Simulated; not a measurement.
# Nb3Si6, a composed functional: a self-consistent calculation at fixed positions

Program: an electronic-structure code (development build), plane waves with its own PAW datasets. The cell matches entry 1532204 of the Crystallography Open Database, at 1.035 times its volume per atom.

## Input

Lengths are in Å, energies in eV and positions fractional. Keys for the starting density, mixing and convergence are left out.

```yaml
crystal:
  lattice:
    - [4.85327849, 0.0, 0.0]
    - [-2.42663924, 4.20306219, 0.0]
    - [0.0, 0.0, 6.66908487]
  atoms:
    - { symbol: Nb, position: [0.5, 0.0, 0.5] }
    - { symbol: Nb, position: [0.5, 0.5, 0.83333] }
    - { symbol: Nb, position: [0.0, 0.5, 0.16667] }
    - { symbol: Si, position: [0.15926, 0.31852, 0.5] }
    - { symbol: Si, position: [0.84074, 0.15926, 0.83333] }
    - { symbol: Si, position: [0.68148, 0.84074, 0.16667] }
    - { symbol: Si, position: [0.84074, 0.68148, 0.5] }
    - { symbol: Si, position: [0.15926, 0.84074, 0.83333] }
    - { symbol: Si, position: [0.31852, 0.15926, 0.16667] }
kpoints:
  mp_grid: { grid: [4, 4, 3], shift: [0.0, 0.0, 0.5] }
magnetization:
  spin_polarized: false
scf:
  occupations: { method: fermi_dirac }
  lower_state_search: "off"
hamiltonian:
  pseudopotentials: { kind: paw }
  xc: { exchange: r2scan, correlation: pbe }
basis:
  ecutwfc: 500
```

## Result

- Free energy: -17528.4774 eV per cell, -1947.6086 eV per atom (its zero depends on the PAW datasets)
- Energy extrapolated to zero smearing: -17528.4495 eV per cell
- Valence electrons: 63
- k-points at the start of the run: 8
- Spin: not polarised

Electrons near each atom are the smooth valence density's integral over a sphere (radii in Å: Nb 1.40, Si 1.40). The spheres may overlap, only waves up to 11 Å⁻¹ are summed, and the values aren't ionic charges.

| Atom | Electrons |
|---|---|
| Nb 1 | 11.48 |
| Nb 2 | 11.47 |
| Nb 3 | 11.47 |
| Si 4 | 3.57 |
| Si 5 | 3.57 |
| Si 6 | 3.57 |
| Si 7 | 3.57 |
| Si 8 | 3.57 |
| Si 9 | 3.57 |

Long-wave Fourier components of the smooth valence density, as its integral over the cell times exp(-iG·r), in electrons:

| h k l | d, Å | Re | Im |
|---|---|---|---|
| 0 1 0 | 4.203 | -6.33 | 0.00 |
| 1 0 0 | 4.203 | -6.33 | 0.00 |
| 1 -1 0 | 4.203 | -6.33 | 0.00 |
| 0 1 1 | 3.556 | -13.1 | 0.00 |
| 0 1 -1 | 3.556 | -13.1 | 0.00 |
| 1 0 1 | 3.556 | 6.53 | -11.3 |
| 1 0 -1 | 3.556 | 6.53 | 11.3 |
| 1 -1 1 | 3.556 | 6.53 | 11.3 |
| 1 -1 -1 | 3.556 | 6.53 | -11.3 |
| 0 1 2 | 2.612 | 10.1 | 0.00 |
| 0 1 -2 | 2.612 | 10.1 | 0.00 |
| 1 0 2 | 2.612 | -5.07 | -8.78 |
| 1 0 -2 | 2.612 | -5.07 | 8.78 |
| 1 -1 2 | 2.612 | -5.07 | 8.78 |

This state isn't known to be the ground state.
